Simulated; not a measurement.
# CCl4, PBEsol: a self-consistent calculation at fixed positions

Program: an electronic-structure code (development build), plane waves with its own PAW datasets. The system is an isolated atom, molecule or cluster in a periodic box.

## Input

Lengths are in Å, energies in eV and positions fractional. Keys for the starting density, mixing and convergence are left out.

```yaml
crystal:
  lattice:
    - [11.868849, 0.0, 0.0]
    - [0.0, 11.587845, 0.0]
    - [0.0, 0.0, 11.755872]
  atoms:
    - { symbol: C, position: [0.512811765, 0.550603768, 0.47231351] }
    - { symbol: Cl, position: [0.384198728, 0.574514026, 0.399257723] }
    - { symbol: Cl, position: [0.615801272, 0.606484471, 0.387890975] }
    - { symbol: Cl, position: [0.509275281, 0.605649384, 0.612109025] }
    - { symbol: Cl, position: [0.526305764, 0.393515529, 0.479418529] }
kpoints:
  mp_grid: { grid: [1, 1, 1], shift: [0.0, 0.0, 0.0] }
magnetization:
  spin_polarized: false
scf:
  occupations: { method: fixed }
  lower_state_search: "off"
hamiltonian:
  pseudopotentials: { kind: paw }
  xc: pbesol
basis:
  ecutwfc: 420
```

## Result

- Free energy: -4490.4855 eV per cell, -898.0971 eV per atom (its zero depends on the PAW datasets)
- Valence electrons: 32
- k-points at the start of the run: 1
- Spin: not polarised

Electrons near each atom are the smooth valence density's integral over a sphere (radii in Å: C 1.06, Cl 1.28). The spheres may overlap, only waves up to 11 Å⁻¹ are summed, and the values aren't ionic charges.

| Atom | Electrons |
|---|---|
| C 1 | 4.21 |
| Cl 2 | 6.34 |
| Cl 3 | 6.41 |
| Cl 4 | 6.32 |
| Cl 5 | 6.27 |

Long-wave Fourier components of the smooth valence density, as its integral over the cell times exp(-iG·r), in electrons:

| h k l | d, Å | Re | Im |
|---|---|---|---|
| 1 0 0 | 11.869 | -27.0 | 1.77 |
| 0 0 1 | 11.756 | -25.9 | -5.45 |
| 0 1 0 | 11.588 | -25.3 | 8.23 |
| 1 0 1 | 8.352 | 22.3 | 1.84 |
| 1 0 -1 | 8.352 | 21.9 | -4.66 |
| 1 1 0 | 8.291 | 21.0 | -7.14 |
| 1 -1 0 | 8.291 | 21.7 | 5.29 |
| 0 1 1 | 8.253 | 21.9 | -0.94 |
| 0 1 -1 | 8.253 | 19.2 | -10.1 |
| 1 1 1 | 6.776 | -17.7 | 2.30 |
| 1 1 -1 | 6.776 | -17.2 | 7.26 |
| 1 -1 1 | 6.776 | -17.1 | -6.38 |
| 1 -1 -1 | 6.776 | -18.0 | -0.15 |
| 2 0 0 | 5.934 | 15.9 | -3.04 |

This state isn't known to be the ground state.
